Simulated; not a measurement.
# Yb2N4H8, r2SCAN: a self-consistent calculation at fixed positions

Program: an electronic-structure code (development build), plane waves with its own PAW datasets. The cell matches entry 4347867 of the Crystallography Open Database, at 1.042 times its volume per atom.

## Input

Lengths are in Å, energies in eV and positions fractional. Keys for the starting density, mixing and convergence are left out.

```yaml
crystal:
  lattice:
    - [0.0, 5.268483, 0.0]
    - [5.268483, 0.0, 0.0]
    - [2.634242, 2.634242, -5.279099]
  atoms:
    - { symbol: Yb, position: [0.0, 0.0, 0.0] }
    - { symbol: Yb, position: [0.75, 0.25, 0.5] }
    - { symbol: "N", position: [0.2481, 0.2481, 0.5038] }
    - { symbol: "N", position: [0.9981, 0.4981, 0.0038] }
    - { symbol: "N", position: [0.5019, 0.0019, 0.9962] }
    - { symbol: "N", position: [0.7519, 0.7519, 0.4962] }
    - { symbol: H, position: [0.3079, 0.46489, 0.3842] }
    - { symbol: H, position: [0.21489, 0.5579, 0.8842] }
    - { symbol: H, position: [0.3079, 0.15091, 0.3842] }
    - { symbol: H, position: [0.90091, 0.5579, 0.8842] }
    - { symbol: H, position: [0.4421, 0.09909, 0.1158] }
    - { symbol: H, position: [0.53511, 0.6921, 0.6158] }
    - { symbol: H, position: [0.4421, 0.78511, 0.1158] }
    - { symbol: H, position: [0.84909, 0.6921, 0.6158] }
kpoints:
  mp_grid: { grid: [4, 4, 4], shift: [0.0, 0.0, 0.0] }
magnetization:
  spin_polarized: false
scf:
  occupations: { method: fermi_dirac }
  lower_state_search: standard
hamiltonian:
  pseudopotentials: { kind: paw }
  xc: r2scan
basis:
  ecutwfc: 500
```

## Result

- Free energy: -29287.0648 eV per cell, -2091.9332 eV per atom (its zero depends on the PAW datasets)
- Energy extrapolated to zero smearing: -29286.9854 eV per cell
- Valence electrons: 76
- k-points at the start of the run: 13
- Spin: not polarised

Electrons near each atom are the smooth valence density's integral over a sphere (radii in Å: Yb 1.40, N 1.02, H 0.66). The spheres may overlap, only waves up to 11 Å⁻¹ are summed, and the values aren't ionic charges.

| Atom | Electrons |
|---|---|
| Yb 1 | 22.00 |
| Yb 2 | 22.00 |
| N 3 | 5.21 |
| N 4 | 5.21 |
| N 5 | 5.21 |
| N 6 | 5.21 |
| H 7 | 0.93 |
| H 8 | 0.93 |
| H 9 | 0.93 |
| H 10 | 0.93 |
| H 11 | 0.93 |
| H 12 | 0.93 |
| H 13 | 0.93 |
| H 14 | 0.93 |

Long-wave Fourier components of the smooth valence density, as its integral over the cell times exp(-iG·r), in electrons:

| h k l | d, Å | Re | Im |
|---|---|---|---|
| 0 1 0 | 4.714 | 18.8 | -18.8 |
| 0 1 1 | 4.714 | 18.8 | 18.8 |
| 1 0 0 | 4.714 | 18.8 | 18.8 |
| 1 0 1 | 4.714 | 18.8 | -18.8 |
| 1 1 0 | 3.044 | 17.1 | 0.00 |
| 1 1 2 | 3.044 | 17.1 | 0.00 |
| 1 -1 1 | 3.044 | 17.1 | 0.00 |
| 1 -1 -1 | 3.044 | 17.1 | 0.00 |
| 0 1 2 | 2.926 | 17.3 | -17.3 |
| 0 1 -1 | 2.926 | 17.3 | 17.3 |
| 1 0 2 | 2.926 | 17.3 | 17.3 |
| 1 0 -1 | 2.926 | 17.3 | -17.3 |
| 0 0 2 | 2.639 | 43.6 | 0.00 |
| 0 2 1 | 2.634 | 44.3 | 0.00 |

This state isn't known to be the ground state.
